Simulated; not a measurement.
# Ta8S16, a composed functional: a self-consistent calculation at fixed positions

Program: an electronic-structure code (development build), plane waves with its own PAW datasets. The cell is strained, with displaced atoms. It was generated, and needn't be a real material.

## Input

Lengths are in Å, energies in eV and positions fractional. Keys for the starting density, mixing and convergence are left out.

```yaml
crystal:
  lattice:
    - [3.347464, 0.033636, -5.821417]
    - [-3.312773, 5.947325, -0.013473]
    - [6.609961, 5.924719, 5.739538]
  atoms:
    - { symbol: Ta, position: [0.022855, 0.021749, 0.01279] }
    - { symbol: Ta, position: [0.003201, 0.477047, 0.011745] }
    - { symbol: Ta, position: [0.242649, 0.730979, 0.259831] }
    - { symbol: Ta, position: [0.227945, 0.252379, 0.258099] }
    - { symbol: Ta, position: [0.487277, 0.479485, 0.491542] }
    - { symbol: Ta, position: [0.480874, 0.007904, 0.490142] }
    - { symbol: Ta, position: [0.762946, 0.302537, 0.748363] }
    - { symbol: Ta, position: [0.743739, 0.761884, 0.763827] }
    - { symbol: S, position: [0.165827, 0.933039, 0.39006] }
    - { symbol: S, position: [0.124478, 0.433432, 0.390124] }
    - { symbol: S, position: [0.398924, 0.67478, 0.643058] }
    - { symbol: S, position: [0.368939, 0.180903, 0.63539] }
    - { symbol: S, position: [0.610388, 0.409515, 0.913414] }
    - { symbol: S, position: [0.648229, 0.975607, 0.899191] }
    - { symbol: S, position: [0.883278, 0.169633, 0.14629] }
    - { symbol: S, position: [0.925872, 0.71118, 0.15061] }
    - { symbol: S, position: [0.066609, 0.313118, 0.870225] }
    - { symbol: S, position: [0.098411, 0.828299, 0.862006] }
    - { symbol: S, position: [0.370287, 0.067778, 0.105984] }
    - { symbol: S, position: [0.353801, 0.552381, 0.113445] }
    - { symbol: S, position: [0.614, 0.834688, 0.347517] }
    - { symbol: S, position: [0.610125, 0.303166, 0.347455] }
    - { symbol: S, position: [0.850722, 0.57979, 0.587387] }
    - { symbol: S, position: [0.850053, 0.064238, 0.621577] }
kpoints:
  mp_grid: { grid: [3, 3, 2], shift: [0.5, 0.5, 0.0] }
magnetization:
  spin_polarized: false
scf:
  occupations: { method: fermi_dirac }
  lower_state_search: "off"
hamiltonian:
  pseudopotentials: { kind: paw }
  xc: { exchange: { rpbe: 0.56, b88: 0.44 }, correlation: lda }
basis:
  ecutwfc: 420
```

## Result

- Free energy: -95094.3931 eV per cell, -3962.2664 eV per atom (its zero depends on the PAW datasets)
- Energy extrapolated to zero smearing: -95094.2021 eV per cell
- Valence electrons: 200
- k-points at the start of the run: 10
- Spin: not polarised

Electrons near each atom are the smooth valence density's integral over a sphere (radii in Å: Ta 1.40, S 1.32). The spheres may overlap, only waves up to 11 Å⁻¹ are summed, and the values aren't ionic charges.

| Atom | Electrons |
|---|---|
| Ta 1 | 11.68 |
| Ta 2 | 11.57 |
| Ta 3 | 11.67 |
| Ta 4 | 11.58 |
| Ta 5 | 11.37 |
| Ta 6 | 11.53 |
| Ta 7 | 11.47 |
| Ta 8 | 11.22 |
| S 9 | 5.91 |
| S 10 | 5.76 |
| S 11 | 5.55 |
| S 12 | 5.56 |
| S 13 | 5.41 |
| S 14 | 5.51 |
| S 15 | 5.74 |
| S 16 | 5.75 |
| S 17 | 6.08 |
| S 18 | 5.56 |
| S 19 | 5.50 |
| S 20 | 5.64 |
| S 21 | 5.48 |
| S 22 | 5.57 |
| S 23 | 5.54 |
| S 24 | 5.57 |

Long-wave Fourier components of the smooth valence density, as its integral over the cell times exp(-iG·r), in electrons:

| h k l | d, Å | Re | Im |
|---|---|---|---|
| 0 0 1 | 10.317 | 0.55 | -5.74 |
| 0 1 0 | 6.536 | -0.96 | -6.72 |
| 1 0 0 | 6.479 | 2.89 | -3.62 |
| 0 1 1 | 5.950 | 1.31 | -3.44 |
| 1 0 -1 | 5.804 | 83.4 | 4.20 |
| 1 0 1 | 5.217 | -0.86 | 1.23 |
| 1 -1 0 | 5.190 | -1.38 | 0.22 |
| 0 1 -1 | 5.174 | 1.40 | -1.44 |
| 0 0 2 | 5.159 | 0.75 | 2.68 |
| 1 -1 -1 | 5.101 | -2.09 | 2.43 |
| 0 1 2 | 4.390 | 1.22 | -4.79 |
| 1 0 -2 | 4.290 | -2.31 | 0.29 |
| 1 -1 1 | 4.280 | 2.81 | 5.28 |
| 1 1 0 | 4.176 | 0.10 | -1.76 |

This state isn't known to be the ground state.
